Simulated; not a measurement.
# Cr4F10, PBE: a self-consistent calculation at fixed positions

Program: an electronic-structure code (development build), plane waves with its own PAW datasets. The cell is a slab in vacuum. It was generated, and needn't be a real material.

## Input

Lengths are in Å, energies in eV and positions fractional. Keys for the starting density, mixing and convergence are left out.

```yaml
crystal:
  lattice:
    - [5.453481, 0.0, 0.0]
    - [-2.564807, -6.644057, 0.0]
    - [0.0, 0.0, 12.170022]
  atoms:
    - { symbol: Cr, position: [0.991129, 0.914592, 0.106078] }
    - { symbol: Cr, position: [0.417929, 0.28783, 0.333737] }
    - { symbol: Cr, position: [0.435191, 0.737424, 0.313419] }
    - { symbol: Cr, position: [0.964568, 0.399478, 0.096805] }
    - { symbol: F, position: [0.670401, 0.408196, 0.399937] }
    - { symbol: F, position: [0.13267, 0.058473, 0.23486] }
    - { symbol: F, position: [0.027105, 0.684778, 0.161832] }
    - { symbol: F, position: [0.264528, 0.475562, 0.282169] }
    - { symbol: F, position: [0.890961, 0.117321, 0.053313] }
    - { symbol: F, position: [0.564154, 0.048024, 0.366925] }
    - { symbol: F, position: [0.275249, 0.007218, 0.029744] }
    - { symbol: F, position: [0.668438, 0.350487, 0.204315] }
    - { symbol: F, position: [0.653063, 0.843416, 0.170586] }
    - { symbol: F, position: [0.279908, 0.524577, 0.03126] }
kpoints:
  mp_grid: { grid: [4, 3, 1], shift: [0.0, 0.0, 0.0] }
magnetization:
  spin_polarized: false
scf:
  occupations: { method: fermi_dirac }
  lower_state_search: "off"
hamiltonian:
  pseudopotentials: { kind: paw }
  xc: pbe
basis:
  ecutwfc: 420
```

## Result

- Free energy: -21587.0807 eV per cell, -1541.9343 eV per atom (its zero depends on the PAW datasets)
- Energy extrapolated to zero smearing: -21586.4643 eV per cell
- Valence electrons: 126
- k-points at the start of the run: 7
- Spin: not polarised

Electrons near each atom are the smooth valence density's integral over a sphere (radii in Å: Cr 1.40, F 0.96). The spheres may overlap, only waves up to 11 Å⁻¹ are summed, and the values aren't ionic charges.

| Atom | Electrons |
|---|---|
| Cr 1 | 14.84 |
| Cr 2 | 14.71 |
| Cr 3 | 13.25 |
| Cr 4 | 13.49 |
| F 5 | 6.86 |
| F 6 | 6.70 |
| F 7 | 6.72 |
| F 8 | 6.76 |
| F 9 | 6.74 |
| F 10 | 6.64 |
| F 11 | 6.71 |
| F 12 | 6.68 |
| F 13 | 6.70 |
| F 14 | 6.66 |

Long-wave Fourier components of the smooth valence density, as the integral over the cell of the density times exp(-iG·r), in electrons:

| h k l | d, Å | Re | Im |
|---|---|---|---|
| 0 0 1 | 12.170 | 27.9 | -86.5 |
| 0 1 0 | 6.644 | -0.60 | -7.27 |
| 0 0 2 | 6.085 | -13.5 | -13.9 |
| 0 1 1 | 5.832 | 5.28 | 7.68 |
| 0 1 -1 | 5.832 | 10.6 | 2.78 |
| 1 0 0 | 5.088 | -1.16 | -8.93 |
| 1 -1 0 | 5.001 | 0.66 | 0.54 |
| 1 0 1 | 4.694 | 32.1 | 3.44 |
| 1 0 -1 | 4.694 | 41.9 | -10.7 |
| 1 -1 1 | 4.626 | -0.02 | 4.69 |
| 1 -1 -1 | 4.626 | 1.45 | 9.68 |
| 0 1 2 | 4.487 | 15.2 | -12.8 |
| 0 1 -2 | 4.487 | -5.52 | 2.74 |
| 0 0 3 | 4.057 | 19.0 | -22.7 |

This state isn't known to be the ground state. Spin polarisation was switched off, and a magnetic state may lie much lower.
